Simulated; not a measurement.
# V4, PBE: a self-consistent calculation at fixed positions

Program: an electronic-structure code (development build), plane waves with its own PAW datasets. The cell is strained, with displaced atoms. It was generated, and needn't be a real material.

## Input

Lengths are in Å, energies in eV and positions fractional. Keys for the starting density, mixing and convergence are left out.

```yaml
crystal:
  lattice:
    - [-3.129158, 0.018571, 3.156075]
    - [3.055094, -0.03584, 3.082011]
    - [-0.027206, 3.06325, -0.008635]
  atoms:
    - { symbol: V, position: [0.007996, 0.999567, 0.009754] }
    - { symbol: V, position: [0.002462, 0.510533, 0.460492] }
    - { symbol: V, position: [0.500538, 0.030382, 0.486852] }
    - { symbol: V, position: [0.508239, 0.484357, 0.995907] }
kpoints:
  mp_grid: { grid: [4, 4, 6], shift: [0.0, 0.5, 0.5] }
magnetization:
  spin_polarized: false
scf:
  occupations: { method: fermi_dirac }
  lower_state_search: "off"
hamiltonian:
  pseudopotentials: { kind: paw }
  xc: pbe
basis:
  ecutwfc: 420
```

## Result

- Free energy: -11649.3673 eV per cell, -2912.3418 eV per atom (its zero depends on the PAW datasets)
- Energy extrapolated to zero smearing: -11649.2488 eV per cell
- Valence electrons: 52
- k-points at the start of the run: 48
- Spin: not polarised

Electrons near each atom are the smooth valence density's integral over a sphere (radii in Å: V 1.40). The spheres may overlap, only waves up to 11 Å⁻¹ are summed, and the values aren't ionic charges.

| Atom | Electrons |
|---|---|
| V 1 | 12.28 |
| V 2 | 12.28 |
| V 3 | 12.31 |
| V 4 | 12.31 |

Long-wave Fourier components of the smooth valence density, as its integral over the cell times exp(-iG·r), in electrons:

| h k l | d, Å | Re | Im |
|---|---|---|---|
| 1 0 0 | 4.444 | 0.00 | -0.11 |
| 0 1 0 | 4.339 | -0.12 | -2.29 |
| 1 1 0 | 3.118 | 0.17 | 2.38 |
| 1 -1 0 | 3.091 | 0.05 | -3.79 |
| 0 0 1 | 3.063 | 0.27 | -3.11 |
| 1 0 1 | 2.532 | 0.13 | -1.71 |
| 0 1 -1 | 2.522 | -0.09 | -0.34 |
| 1 0 -1 | 2.512 | 0.24 | 1.89 |
| 0 1 1 | 2.483 | -0.04 | 0.76 |
| 2 0 0 | 2.222 | 25.4 | -1.53 |
| 1 -1 1 | 2.195 | 24.5 | 2.03 |
| 1 1 -1 | 2.192 | 24.5 | -3.52 |
| 1 1 1 | 2.179 | 24.7 | 0.11 |
| 0 2 0 | 2.170 | 24.1 | -1.88 |

This state isn't known to be the ground state.
